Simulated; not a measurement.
# Pb2Ti2O6, PBE +U: a self-consistent calculation at fixed positions

Program: an electronic-structure code (development build), plane waves with its own PAW datasets. The cell matches entry 2107525 of the Crystallography Open Database, at 0.964 times its volume per atom.

## Input

Lengths are in Å, energies in eV and positions fractional. Keys for the starting density, mixing and convergence are left out.

```yaml
crystal:
  lattice:
    - [3.88566524, 3.88566524, 0.0]
    - [3.88566524, -3.88566524, 0.0]
    - [0.0, 0.0, 4.01841732]
  atoms:
    - { symbol: Pb, position: [0.0, 0.0, 0.0] }
    - { symbol: Pb, position: [0.5, 0.5, 0.0] }
    - { symbol: Ti, position: [0.0, 0.5, 0.5284] }
    - { symbol: Ti, position: [0.5, 0.0, 0.5284] }
    - { symbol: O, position: [0.0, 0.5, 0.084] }
    - { symbol: O, position: [0.5, 0.0, 0.084] }
    - { symbol: O, position: [0.25, 0.25, 0.582] }
    - { symbol: O, position: [0.75, 0.75, 0.582] }
    - { symbol: O, position: [0.25, 0.75, 0.582] }
    - { symbol: O, position: [0.75, 0.25, 0.582] }
kpoints:
  mp_grid: { grid: [4, 4, 5], shift: [0.0, 0.0, 0.5] }
magnetization:
  spin_polarized: true
scf:
  occupations: { method: fermi_dirac }
hamiltonian:
  pseudopotentials: { kind: paw }
  xc: pbe
  hubbard:
    projectors: all-electron-ortho-atomic
    sites: [{ species: Ti, l: d, u: 7.51, j: 0.45 }]
basis:
  ecutwfc: 420
```

## Result

- Free energy: -32212.8265 eV per cell, -3221.2826 eV per atom (its zero depends on the PAW datasets)
- Energy extrapolated to zero smearing: -32212.8265 eV per cell
- Valence electrons: 88
- k-points at the start of the run: 18
- Spin: collinear, with every site's spin moment under 0.01 μB

Electrons near each atom are the smooth valence density's integral over a sphere (radii in Å: Pb 1.40, Ti 1.40, O 0.95). The spheres may overlap, only waves up to 11 Å⁻¹ are summed, and the values aren't ionic charges.

| Atom | Electrons |
|---|---|
| Pb 1 | 11.84 |
| Pb 2 | 11.84 |
| Ti 3 | 12.00 |
| Ti 4 | 12.00 |
| O 5 | 5.76 |
| O 6 | 5.76 |
| O 7 | 5.76 |
| O 8 | 5.76 |
| O 9 | 5.76 |
| O 10 | 5.76 |

Long-wave Fourier components of the smooth valence density, as its integral over the cell times exp(-iG·r), in electrons:

| h k l | d, Å | Re | Im |
|---|---|---|---|
| 0 0 1 | 4.018 | -6.98 | 7.92 |
| 1 1 0 | 3.886 | -8.47 | 0.00 |
| 1 -1 0 | 3.886 | -8.47 | 0.00 |
| 1 1 1 | 2.793 | 19.5 | 1.99 |
| 1 1 -1 | 2.793 | 19.5 | -1.99 |
| 1 -1 1 | 2.793 | 19.5 | 1.99 |
| 1 -1 -1 | 2.793 | 19.5 | -1.99 |
| 0 2 0 | 2.748 | 18.1 | 0.00 |
| 2 0 0 | 2.748 | 18.1 | 0.00 |
| 0 2 1 | 2.268 | 18.4 | -8.82 |
| 0 2 -1 | 2.268 | 18.4 | 8.82 |
| 2 0 1 | 2.268 | 18.4 | -8.82 |
| 2 0 -1 | 2.268 | 18.4 | 8.82 |
| 0 0 2 | 2.009 | 26.9 | -19.4 |

This state isn't known to be the ground state.
